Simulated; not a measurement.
# S3CrNb2, PBE: a self-consistent calculation at fixed positions

Program: an electronic-structure code (development build), plane waves with its own PAW datasets. The cell is a crystal's, with a point defect. It was generated, and needn't be a real material.

## Input

Lengths are in Å, energies in eV and positions fractional. Keys for the starting density, mixing and convergence are left out.

```yaml
crystal:
  lattice:
    - [0.001397, 3.387183, -0.009419]
    - [3.872449, -1.706865, 5.124645]
    - [2.998097, 0.016088, -5.14501]
  atoms:
    - { symbol: S, position: [0.655698, 0.279882, 0.991064] }
    - { symbol: S, position: [0.342184, 0.716874, 0.013172] }
    - { symbol: Cr, position: [0.9998, 0.999219, 0.986271] }
    - { symbol: S, position: [0.105635, 0.182948, 0.427264] }
    - { symbol: Nb, position: [0.267993, 0.514571, 0.311628] }
    - { symbol: Nb, position: [0.730848, 0.498627, 0.678373] }
kpoints:
  mp_grid: { grid: [6, 3, 4], shift: [0.0, 0.0, 0.5] }
magnetization:
  spin_polarized: false
scf:
  occupations: { method: fermi_dirac }
  lower_state_search: "off"
hamiltonian:
  pseudopotentials: { kind: paw }
  xc: pbe
basis:
  ecutwfc: 420
```

## Result

- Free energy: -15190.4423 eV per cell, -2531.7404 eV per atom (its zero depends on the PAW datasets)
- Energy extrapolated to zero smearing: -15190.3270 eV per cell
- Valence electrons: 58
- k-points at the start of the run: 36
- Spin: not polarised

Electrons near each atom are the smooth valence density's integral over a sphere (radii in Å: S 1.32, Cr 1.40, Nb 1.40). The spheres may overlap, only waves up to 11 Å⁻¹ are summed, and the values aren't ionic charges.

| Atom | Electrons |
|---|---|
| S 1 | 5.46 |
| S 2 | 5.47 |
| Cr 3 | 13.19 |
| S 4 | 5.40 |
| Nb 5 | 11.35 |
| Nb 6 | 11.33 |

Long-wave Fourier components of the smooth valence density, as its integral over the cell times exp(-iG·r), in electrons:

| h k l | d, Å | Re | Im |
|---|---|---|---|
| 0 1 0 | 5.924 | -8.94 | -3.52 |
| 0 0 1 | 5.495 | 8.67 | -1.41 |
| 0 1 -1 | 5.134 | 17.1 | 2.98 |
| 0 1 1 | 3.424 | 13.8 | 2.89 |
| 1 -1 0 | 3.259 | 9.26 | 1.34 |
| 1 0 0 | 3.255 | 7.20 | -1.78 |
| 0 2 -1 | 3.166 | 2.50 | 0.76 |
| 0 1 -2 | 2.967 | 15.4 | -4.75 |
| 0 2 0 | 2.962 | 16.2 | -3.00 |
| 1 -1 1 | 2.949 | 16.0 | -0.29 |
| 1 0 -1 | 2.935 | 18.1 | 1.07 |
| 0 0 2 | 2.748 | 6.35 | 2.48 |
| 1 0 1 | 2.683 | -6.13 | 0.69 |
| 1 -1 -1 | 2.677 | -7.72 | -0.87 |

This state isn't known to be the ground state.
